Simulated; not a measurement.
# O6V2B2, a composed functional: a self-consistent calculation at fixed positions

Program: an electronic-structure code (development build), plane waves with its own PAW datasets. The cell matches entry 7209472 of the Crystallography Open Database, at 1.014 times its volume per atom.

## Input

Lengths are in Å, energies in eV and positions fractional. Keys for the starting density, mixing and convergence are left out.

```yaml
crystal:
  lattice:
    - [2.32097814, 1.34001274, 4.85889369]
    - [-2.32097814, 1.34001274, 4.85889369]
    - [0.0, -2.68003553, 4.85889369]
  atoms:
    - { symbol: O, position: [0.9497, 0.25, 0.5503] }
    - { symbol: O, position: [0.5503, 0.9497, 0.25] }
    - { symbol: O, position: [0.25, 0.5503, 0.9497] }
    - { symbol: O, position: [0.0503, 0.75, 0.4497] }
    - { symbol: O, position: [0.4497, 0.0503, 0.75] }
    - { symbol: O, position: [0.75, 0.4497, 0.0503] }
    - { symbol: V, position: [0.0, 0.0, 0.0] }
    - { symbol: V, position: [0.5, 0.5, 0.5] }
    - { symbol: B, position: [0.25, 0.25, 0.25] }
    - { symbol: B, position: [0.75, 0.75, 0.75] }
kpoints:
  mp_grid: { grid: [5, 5, 5], shift: [0.0, 0.0, 0.0] }
magnetization:
  spin_polarized: false
scf:
  occupations: { method: fermi_dirac }
  lower_state_search: "off"
hamiltonian:
  pseudopotentials: { kind: paw }
  xc:
    exchange: { pbe: { weight: 1.0, kappa: 0.615, mu: 0.1992 } }
    correlation: pbe
basis:
  ecutwfc: 420
```

## Result

- Free energy: -9514.3554 eV per cell, -951.4355 eV per atom (its zero depends on the PAW datasets)
- Energy extrapolated to zero smearing: -9514.1445 eV per cell
- Valence electrons: 68
- k-points at the start of the run: 19
- Spin: not polarised

Electrons near each atom are the smooth valence density's integral over a sphere (radii in Å: O 0.95, V 1.40, B 1.15). The spheres may overlap, only waves up to 11 Å⁻¹ are summed, and the values aren't ionic charges.

| Atom | Electrons |
|---|---|
| O 1 | 5.88 |
| O 2 | 5.88 |
| O 3 | 5.88 |
| O 4 | 5.88 |
| O 5 | 5.88 |
| O 6 | 5.88 |
| V 7 | 12.62 |
| V 8 | 12.62 |
| B 9 | 5.09 |
| B 10 | 5.09 |

Long-wave Fourier components of the smooth valence density, as its integral over the cell times exp(-iG·r), in electrons:

| h k l | d, Å | Re | Im |
|---|---|---|---|
| 0 1 1 | 3.520 | 11.6 | 0.00 |
| 1 1 0 | 3.520 | 11.6 | 0.00 |
| 1 0 1 | 3.520 | 11.6 | 0.00 |
| 1 1 2 | 2.700 | 20.4 | 0.00 |
| 1 2 1 | 2.700 | 20.4 | 0.00 |
| 2 1 1 | 2.700 | 20.4 | 0.00 |
| 2 2 2 | 2.429 | -10.5 | 0.00 |
| 1 0 -1 | 2.321 | 4.34 | 0.00 |
| 1 -1 0 | 2.321 | 4.34 | 0.00 |
| 0 1 -1 | 2.321 | 4.34 | 0.00 |
| 0 2 1 | 2.094 | 16.1 | 0.00 |
| 0 1 2 | 2.094 | -16.1 | 0.00 |
| 1 2 0 | 2.094 | -16.1 | 0.00 |
| 2 0 1 | 2.094 | -16.1 | 0.00 |

This state isn't known to be the ground state.
